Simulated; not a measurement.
# OHBr, HSE06: a self-consistent calculation at fixed positions

Program: an electronic-structure code (development build), plane waves with its own PAW datasets. The system is an isolated atom, molecule or cluster in a periodic box.

## Input

Lengths are in Å, energies in eV and positions fractional. Keys for the starting density, mixing and convergence are left out.

```yaml
crystal:
  lattice:
    - [13.185976, 0.0, 0.0]
    - [0.0, 11.141234, 0.0]
    - [0.0, 0.0, 11.615875]
  atoms:
    - { symbol: O, position: [0.447009091, 0.515246605, 0.535054314] }
    - { symbol: H, position: [0.409582947, 0.491226349, 0.464945686] }
    - { symbol: Br, position: [0.590417053, 0.484753395, 0.497816] }
kpoints:
  mp_grid: { grid: [1, 1, 1], shift: [0, 0, 0] }
magnetization:
  spin_polarized: false
scf:
  occupations: { method: gaussian, width: 0.0159 }
hamiltonian:
  pseudopotentials: { kind: paw }
  xc: hse06
basis:
  ecutwfc: 420
```

## Result

- Free energy: -3366.0194 eV per cell, -1122.0065 eV per atom (its zero depends on the PAW datasets)
- Valence electrons: 14
- k-points at the start of the run: 1
- Spin: not polarised

Electrons near each atom are the smooth valence density's integral over a sphere (radii in Å: O 0.95, H 0.66, Br 1.40). The spheres may overlap, only waves up to 11 Å⁻¹ are summed, and the values aren't ionic charges.

| Atom | Electrons |
|---|---|
| O 1 | 5.68 |
| H 2 | 1.00 |
| Br 3 | 5.98 |

Long-wave Fourier components of the smooth valence density, as its integral over the cell times exp(-iG·r), in electrons:

| h k l | d, Å | Re | Im |
|---|---|---|---|
| 1 0 0 | 13.186 | -12.1 | 1.17 |
| 0 0 1 | 11.616 | -13.2 | 1.12 |
| 0 1 0 | 11.141 | -13.2 | -0.06 |
| 1 0 1 | 8.716 | 11.8 | -2.10 |
| 1 0 -1 | 8.716 | 11.0 | -0.01 |
| 1 1 0 | 8.510 | 11.9 | -0.99 |
| 1 -1 0 | 8.510 | 11.0 | -0.98 |
| 0 1 1 | 8.041 | 12.4 | -1.04 |
| 0 1 -1 | 8.041 | 12.6 | 1.14 |
| 1 1 1 | 6.865 | -11.5 | 1.96 |
| 1 1 -1 | 6.865 | -11.0 | -0.15 |
| 1 -1 1 | 6.865 | -10.9 | 1.85 |
| 1 -1 -1 | 6.865 | -9.85 | -0.10 |
| 2 0 0 | 6.593 | 7.36 | -1.06 |

This state isn't known to be the ground state.
